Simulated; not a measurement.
# Sr2Ni2O4, LDA: a self-consistent calculation at fixed positions

Program: an electronic-structure code (development build), plane waves with its own PAW datasets. The cell is strained, with displaced atoms. It was generated, and needn't be a real material.

## Input

Lengths are in Å, energies in eV and positions fractional. Keys for the starting density, mixing and convergence are left out.

```yaml
crystal:
  lattice:
    - [3.511055, -0.000187, -0.014]
    - [1.755956, -7.997545, 0.004243]
    - [0.015306, 0.00538, -3.822463]
  atoms:
    - { symbol: Sr, position: [0.326406, 0.345, 0.753938] }
    - { symbol: Sr, position: [0.659403, 0.668748, 0.254493] }
    - { symbol: Ni, position: [0.045712, 0.882929, 0.740345] }
    - { symbol: Ni, position: [0.945884, 0.115557, 0.260177] }
    - { symbol: O, position: [0.949167, 0.110316, 0.749122] }
    - { symbol: O, position: [0.055761, 0.889234, 0.242949] }
    - { symbol: O, position: [0.170125, 0.64201, 0.743115] }
    - { symbol: O, position: [0.818549, 0.35894, 0.254753] }
kpoints:
  mp_grid: { grid: [5, 3, 5], shift: [0.0, 0.5, 0.0] }
magnetization:
  spin_polarized: false
scf:
  occupations: { method: fermi_dirac }
  lower_state_search: "off"
hamiltonian:
  pseudopotentials: { kind: paw }
  xc: lda
basis:
  ecutwfc: 420
```

## Result

- Free energy: -20661.2741 eV per cell, -2582.6593 eV per atom (its zero depends on the PAW datasets)
- Energy extrapolated to zero smearing: -20661.1957 eV per cell
- Valence electrons: 80
- k-points at the start of the run: 38
- Spin: not polarised

Electrons near each atom are the smooth valence density's integral over a sphere (radii in Å: Sr 1.40, Ni 1.38, O 0.95). The spheres may overlap, only waves up to 11 Å⁻¹ are summed, and the values aren't ionic charges.

| Atom | Electrons |
|---|---|
| Sr 1 | 8.20 |
| Sr 2 | 8.19 |
| Ni 3 | 18.48 |
| Ni 4 | 18.46 |
| O 5 | 5.69 |
| O 6 | 5.71 |
| O 7 | 5.64 |
| O 8 | 5.62 |

Long-wave Fourier components of the smooth valence density, as its integral over the cell times exp(-iG·r), in electrons:

| h k l | d, Å | Re | Im |
|---|---|---|---|
| 0 1 0 | 7.997 | 17.9 | 0.55 |
| 0 2 0 | 3.999 | -2.57 | 0.54 |
| 0 0 1 | 3.822 | -2.06 | 0.01 |
| 0 1 -1 | 3.453 | 10.4 | 0.33 |
| 0 1 1 | 3.445 | -12.3 | -0.57 |
| 1 1 0 | 3.429 | 33.8 | 0.81 |
| 1 0 0 | 3.429 | 35.1 | 0.48 |
| 1 2 0 | 2.933 | 15.6 | -0.29 |
| 1 -1 0 | 2.932 | 18.2 | 0.66 |
| 0 2 -1 | 2.767 | 16.6 | 0.12 |
| 0 2 1 | 2.759 | -16.7 | 0.88 |
| 0 3 0 | 2.666 | -3.58 | -1.32 |
| 1 0 1 | 2.563 | 17.3 | 0.54 |
| 1 1 1 | 2.562 | -22.6 | -0.44 |

This state isn't known to be the ground state.
